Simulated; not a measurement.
# ErGe2Rh2, PBE: a self-consistent calculation at fixed positions

Program: an electronic-structure code (development build), plane waves with its own PAW datasets. The cell is a known structure type with other elements put in, at an estimated volume. It was generated, and needn't be a real material.

## Input

Lengths are in Å, energies in eV and positions fractional. Keys for the starting density, mixing and convergence are left out.

```yaml
crystal:
  lattice:
    - [0.0, 4.13619, 0.0]
    - [4.13619, 0.0, 0.0]
    - [2.068095, 2.068095, -5.144783]
  atoms:
    - { symbol: Er, position: [0.0, 0.0, 0.0] }
    - { symbol: Ge, position: [0.378, 0.378, 0.244] }
    - { symbol: Ge, position: [0.622, 0.622, 0.756] }
    - { symbol: Rh, position: [0.75, 0.25, 0.5] }
    - { symbol: Rh, position: [0.25, 0.75, 0.5] }
kpoints:
  mp_grid: { grid: [5, 5, 4], shift: [0.5, 0.5, 0.5] }
magnetization:
  spin_polarized: false
scf:
  occupations: { method: fermi_dirac }
  lower_state_search: "off"
hamiltonian:
  pseudopotentials: { kind: paw }
  xc: pbe
basis:
  ecutwfc: 420
```

## Result

- Free energy: -33486.1015 eV per cell, -6697.2203 eV per atom (its zero depends on the PAW datasets)
- Energy extrapolated to zero smearing: -33485.8050 eV per cell
- Valence electrons: 84
- k-points at the start of the run: 30
- Spin: not polarised

Electrons near each atom are the smooth valence density's integral over a sphere (radii in Å: Er 1.40, Ge 1.40, Rh 1.40). The spheres may overlap, only waves up to 11 Å⁻¹ are summed, and the values aren't ionic charges.

| Atom | Electrons |
|---|---|
| Er 1 | 20.06 |
| Ge 2 | 13.42 |
| Ge 3 | 13.42 |
| Rh 4 | 16.46 |
| Rh 5 | 16.46 |

Long-wave Fourier components of the smooth valence density, as its integral over the cell times exp(-iG·r), in electrons:

| h k l | d, Å | Re | Im |
|---|---|---|---|
| 0 0 1 | 5.145 | -9.30 | 0.00 |
| 0 1 0 | 3.838 | 0.92 | 0.00 |
| 0 1 1 | 3.838 | 0.92 | 0.00 |
| 1 0 0 | 3.838 | 0.92 | 0.00 |
| 1 0 1 | 3.838 | 0.92 | 0.00 |
| 1 1 1 | 2.925 | 12.4 | 0.00 |
| 1 -1 0 | 2.925 | 12.4 | 0.00 |
| 0 1 2 | 2.640 | 25.2 | 0.00 |
| 0 1 -1 | 2.640 | 25.2 | 0.00 |
| 1 0 2 | 2.640 | 25.2 | 0.00 |
| 1 0 -1 | 2.640 | 25.2 | 0.00 |
| 0 0 2 | 2.572 | 13.8 | 0.00 |
| 1 1 0 | 2.543 | 31.8 | 0.00 |
| 1 1 2 | 2.543 | 31.8 | 0.00 |

This state isn't known to be the ground state.
